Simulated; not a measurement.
# PdBr, PBE with spin-orbit coupling: a self-consistent calculation at fixed positions

Program: an electronic-structure code (development build), plane waves with its own PAW datasets. The cell is a known structure type with other elements put in, at an estimated volume. It was generated, and needn't be a real material.

## Input

Lengths are in Å, energies in eV and positions fractional. Keys for the starting density, mixing and convergence are left out.

```yaml
crystal:
  lattice:
    - [3.651273, 0.0, 0.0]
    - [0.0, 3.651273, 0.0]
    - [0.0, 0.0, 3.651273]
  atoms:
    - { symbol: Pd, position: [0.0, 0.0, 0.0] }
    - { symbol: Br, position: [0.5, 0.5, 0.5] }
kpoints:
  mp_grid: { grid: [5, 5, 5], shift: [0.5, 0.5, 0.5] }
magnetization:
  noncollinear: true
  spin_orbit: true
scf:
  occupations: { method: fermi_dirac }
hamiltonian:
  pseudopotentials: { kind: paw_fr }
  xc: pbe
basis:
  ecutwfc: 420
```

## Result

- Free energy: -9757.6428 eV per cell, -4878.8214 eV per atom (its zero depends on the PAW datasets)
- Energy extrapolated to zero smearing: -9757.5828 eV per cell
- Valence electrons: 25
- k-points at the start of the run: 10
- Spin: spinor wavefunctions, with every site's spin moment under 0.01 μB

Electrons near each atom are the smooth valence density's integral over a sphere (radii in Å: Pd 1.40, Br 1.40). The spheres may overlap, only waves up to 11 Å⁻¹ are summed, and the values aren't ionic charges.

| Atom | Electrons |
|---|---|
| Pd 1 | 16.79 |
| Br 2 | 5.88 |

Long-wave Fourier components of the smooth valence density, as its integral over the cell times exp(-iG·r), in electrons:

| h k l | d, Å | Re | Im |
|---|---|---|---|
| 0 0 1 | 3.651 | 9.44 | 0.00 |
| 0 1 0 | 3.651 | 9.44 | 0.00 |
| 1 0 0 | 3.651 | 9.44 | 0.00 |
| 0 1 1 | 2.582 | 12.2 | 0.00 |
| 0 1 -1 | 2.582 | 12.2 | 0.00 |
| 1 0 1 | 2.582 | 12.2 | 0.00 |
| 1 0 -1 | 2.582 | 12.2 | 0.00 |
| 1 1 0 | 2.582 | 12.2 | 0.00 |
| 1 -1 0 | 2.582 | 12.2 | 0.00 |
| 1 1 1 | 2.108 | 7.11 | 0.00 |
| 1 1 -1 | 2.108 | 7.11 | 0.00 |
| 1 -1 1 | 2.108 | 7.11 | 0.00 |
| 1 -1 -1 | 2.108 | 7.11 | 0.00 |
| 0 0 2 | 1.826 | 6.89 | 0.00 |

This state isn't known to be the ground state.
